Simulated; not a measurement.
# Ru2Co4TlCl, a composed functional: a self-consistent calculation at fixed positions

Program: an electronic-structure code (development build), plane waves with its own PAW datasets. The cell is a stack of two films. It was generated, and needn't be a real material.

## Input

Lengths are in Å, energies in eV and positions fractional. Keys for the starting density, mixing and convergence are left out.

```yaml
crystal:
  lattice:
    - [4.475101, 0.007005, -0.023675]
    - [0.008796, 5.535807, 0.010947]
    - [-0.034093, 0.012554, 6.196031]
  atoms:
    - { symbol: Ru, position: [0.650528, 0.78136, 0.118495], spin: 2.0 }
    - { symbol: Ru, position: [0.144049, 0.277604, 0.336359], spin: 2.0 }
    - { symbol: Co, position: [0.820089, 0.138496, 0.12567], spin: 3.0 }
    - { symbol: Co, position: [0.480339, 0.421645, 0.109803], spin: 3.0 }
    - { symbol: Co, position: [0.321744, 0.918118, 0.334227], spin: 3.0 }
    - { symbol: Co, position: [0.97061, 0.651648, 0.3284], spin: 3.0 }
    - { symbol: Tl, position: [0.80653, 0.474069, 0.717727] }
    - { symbol: Cl, position: [0.320835, 0.979589, 0.711554] }
kpoints:
  mp_grid: { grid: [4, 3, 3], shift: [0.5, 0.0, 0.5] }
magnetization:
  spin_polarized: true
scf:
  occupations: { method: fermi_dirac, width: 0.0126 }
hamiltonian:
  pseudopotentials: { kind: paw }
  xc: { exchange: r2scan, correlation: pbe }
basis:
  ecutwfc: 500
```

## Result

- Free energy: -44834.4953 eV per cell, -5604.3119 eV per atom (its zero depends on the PAW datasets)
- Energy extrapolated to zero smearing: -44834.4938 eV per cell
- Valence electrons: 120
- k-points at the start of the run: 18
- Spin: collinear
- Total spin moment of the cell: about 9.1 μB

Electrons near each atom are the smooth valence density's integral over a sphere (radii in Å: Ru 1.40, Co 1.39, Tl 1.40, Cl 1.28). The spheres may overlap, only waves up to 11 Å⁻¹ are summed, and the values aren't ionic charges. The spin moments are the program's own, from other spheres that don't overlap.

| Atom | Electrons | Spin moment, μB |
|---|---|---|
| Ru 1 | 16.00 | 0.69 |
| Ru 2 | 15.76 | 0.83 |
| Co 3 | 17.34 | 1.73 |
| Co 4 | 17.12 | 1.75 |
| Co 5 | 17.32 | 1.83 |
| Co 6 | 17.40 | 1.65 |
| Tl 7 | 11.21 | 0.00 |
| Cl 8 | 6.20 | 0.06 |

Long-wave Fourier components of the smooth valence density, as its integral over the cell times exp(-iG·r), in electrons:

| h k l | d, Å | Re | Im |
|---|---|---|---|
| 0 0 1 | 6.196 | 7.28 | -53.6 |
| 0 1 0 | 5.536 | -3.51 | 0.05 |
| 1 0 0 | 4.475 | 1.26 | 5.56 |
| 0 1 1 | 4.136 | 0.78 | -12.8 |
| 0 1 -1 | 4.120 | -5.08 | -1.29 |
| 1 0 -1 | 3.646 | -12.5 | 25.7 |
| 1 0 1 | 3.609 | -23.9 | 20.2 |
| 1 1 0 | 3.486 | -7.10 | -14.3 |
| 1 -1 0 | 3.475 | -1.32 | -6.90 |
| 0 0 2 | 3.098 | -25.1 | -9.25 |
| 1 1 -1 | 3.045 | 11.8 | 8.53 |
| 1 -1 -1 | 3.045 | 6.91 | 22.5 |
| 1 1 1 | 3.030 | 26.0 | 14.7 |
| 1 -1 1 | 3.017 | 24.7 | 11.4 |

A later search on this cell and these settings reached a state 6.3 meV per atom lower, so the state above isn't the ground state.
